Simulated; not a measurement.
# Cl4Lu2, a composed functional: a self-consistent calculation at fixed positions

Program: an electronic-structure code (development build), plane waves with its own PAW datasets. The cell is a known structure type with other elements put in, then strained and with its atoms displaced. It was generated, and needn't be a real material.

## Input

Lengths are in Å, energies in eV and positions fractional. Keys for the starting density, mixing and convergence are left out.

```yaml
crystal:
  lattice:
    - [-0.045689, 4.543589, 4.423472]
    - [4.50512, -0.084362, 4.462145]
    - [4.453431, 4.530572, -0.032673]
  atoms:
    - { symbol: Cl, position: [0.567837, 0.580334, 0.687276] }
    - { symbol: Cl, position: [0.149374, 0.623467, 0.58914] }
    - { symbol: Cl, position: [0.634485, 0.641299, 0.09058] }
    - { symbol: Cl, position: [0.582548, 0.16155, 0.635168] }
    - { symbol: Lu, position: [0.945888, 0.001643, 0.015467] }
    - { symbol: Lu, position: [0.285355, 0.183151, 0.24265] }
kpoints:
  mp_grid: { grid: [4, 4, 4], shift: [0.0, 0.0, 0.5] }
magnetization:
  spin_polarized: false
scf:
  occupations: { method: fermi_dirac }
  lower_state_search: "off"
hamiltonian:
  pseudopotentials: { kind: paw }
  xc: { exchange: r2scan, correlation: pbesol }
basis:
  ecutwfc: 500
```

## Result

- Free energy: -33858.3601 eV per cell, -5643.0600 eV per atom (its zero depends on the PAW datasets)
- Energy extrapolated to zero smearing: -33858.2878 eV per cell
- Valence electrons: 78
- k-points at the start of the run: 32
- Spin: not polarised

Electrons near each atom are the smooth valence density's integral over a sphere (radii in Å: Cl 1.28, Lu 1.40). The spheres may overlap, only waves up to 11 Å⁻¹ are summed, and the values aren't ionic charges.

| Atom | Electrons |
|---|---|
| Cl 1 | 6.15 |
| Cl 2 | 6.14 |
| Cl 3 | 6.14 |
| Cl 4 | 6.15 |
| Lu 5 | 22.40 |
| Lu 6 | 22.42 |

Long-wave Fourier components of the smooth valence density, as its integral over the cell times exp(-iG·r), in electrons:

| h k l | d, Å | Re | Im |
|---|---|---|---|
| 0 1 0 | 5.277 | 20.3 | -13.2 |
| 1 0 0 | 5.217 | 4.41 | -8.43 |
| 0 0 1 | 5.199 | 16.0 | -13.7 |
| 1 1 1 | 5.149 | 6.65 | 17.6 |
| 1 0 1 | 4.578 | -0.64 | 8.65 |
| 0 1 1 | 4.501 | 3.53 | -11.6 |
| 1 1 0 | 4.459 | 2.07 | 3.68 |
| 1 -1 0 | 3.245 | 31.3 | -5.36 |
| 0 1 -1 | 3.220 | 33.8 | 11.5 |
| 1 1 2 | 3.176 | 34.4 | 7.96 |
| 1 2 1 | 3.170 | 31.9 | 14.0 |
| 2 1 1 | 3.169 | 32.5 | 8.72 |
| 1 0 -1 | 3.166 | 31.7 | 8.97 |
| 1 -1 1 | 2.779 | 13.3 | -11.3 |

This state isn't known to be the ground state.
